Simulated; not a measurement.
# BrSr2N, LDA: a self-consistent calculation at fixed positions

Program: an electronic-structure code (development build), plane waves with its own PAW datasets. The cell is a known structure type with other elements put in, at an estimated volume. It was generated, and needn't be a real material.

## Input

Lengths are in Å, energies in eV and positions fractional. Keys for the starting density, mixing and convergence are left out.

```yaml
crystal:
  lattice:
    - [3.858857, 0.0, 0.0]
    - [-1.929429, 3.341873, 0.0]
    - [0.0, -2.227912, 7.404758]
  atoms:
    - { symbol: Br, position: [0.0, 0.0, 0.0] }
    - { symbol: Sr, position: [0.22397, 0.44794, 0.67191] }
    - { symbol: Sr, position: [0.77603, 0.55206, 0.32809] }
    - { symbol: "N", position: [0.5, 0.0, 0.5] }
kpoints:
  mp_grid: { grid: [5, 6, 3], shift: [0.0, 0.5, 0.0] }
magnetization:
  spin_polarized: false
scf:
  occupations: { method: fermi_dirac }
  lower_state_search: "off"
hamiltonian:
  pseudopotentials: { kind: paw }
  xc: lda
basis:
  ecutwfc: 420
```

## Result

- Free energy: -9961.9746 eV per cell, -2490.4936 eV per atom (its zero depends on the PAW datasets)
- Energy extrapolated to zero smearing: -9961.9746 eV per cell
- Valence electrons: 32
- k-points at the start of the run: 45
- Spin: not polarised

Electrons near each atom are the smooth valence density's integral over a sphere (radii in Å: Br 1.40, Sr 1.40, N 1.02). The spheres may overlap, only waves up to 11 Å⁻¹ are summed, and the values aren't ionic charges.

| Atom | Electrons |
|---|---|
| Br 1 | 6.10 |
| Sr 2 | 8.16 |
| Sr 3 | 8.16 |
| N 4 | 4.70 |

Long-wave Fourier components of the smooth valence density, as its integral over the cell times exp(-iG·r), in electrons:

| h k l | d, Å | Re | Im |
|---|---|---|---|
| 0 0 1 | 7.405 | -6.85 | 0.00 |
| 0 0 2 | 3.702 | 1.78 | 0.00 |
| 1 -1 0 | 3.305 | 1.18 | 0.00 |
| 1 0 0 | 3.305 | 1.18 | 0.00 |
| 0 1 -1 | 3.305 | 1.18 | 0.00 |
| 1 0 -1 | 3.200 | -2.53 | 0.00 |
| 1 -1 1 | 3.200 | -2.53 | 0.00 |
| 0 1 0 | 3.200 | -2.53 | 0.00 |
| 1 -1 -1 | 2.863 | 13.1 | 0.00 |
| 0 1 -2 | 2.863 | 13.1 | 0.00 |
| 1 0 1 | 2.863 | 13.1 | 0.00 |
| 1 0 -2 | 2.671 | 4.97 | 0.00 |
| 1 -1 2 | 2.671 | 4.97 | 0.00 |
| 0 1 1 | 2.671 | 4.97 | 0.00 |

This state isn't known to be the ground state.
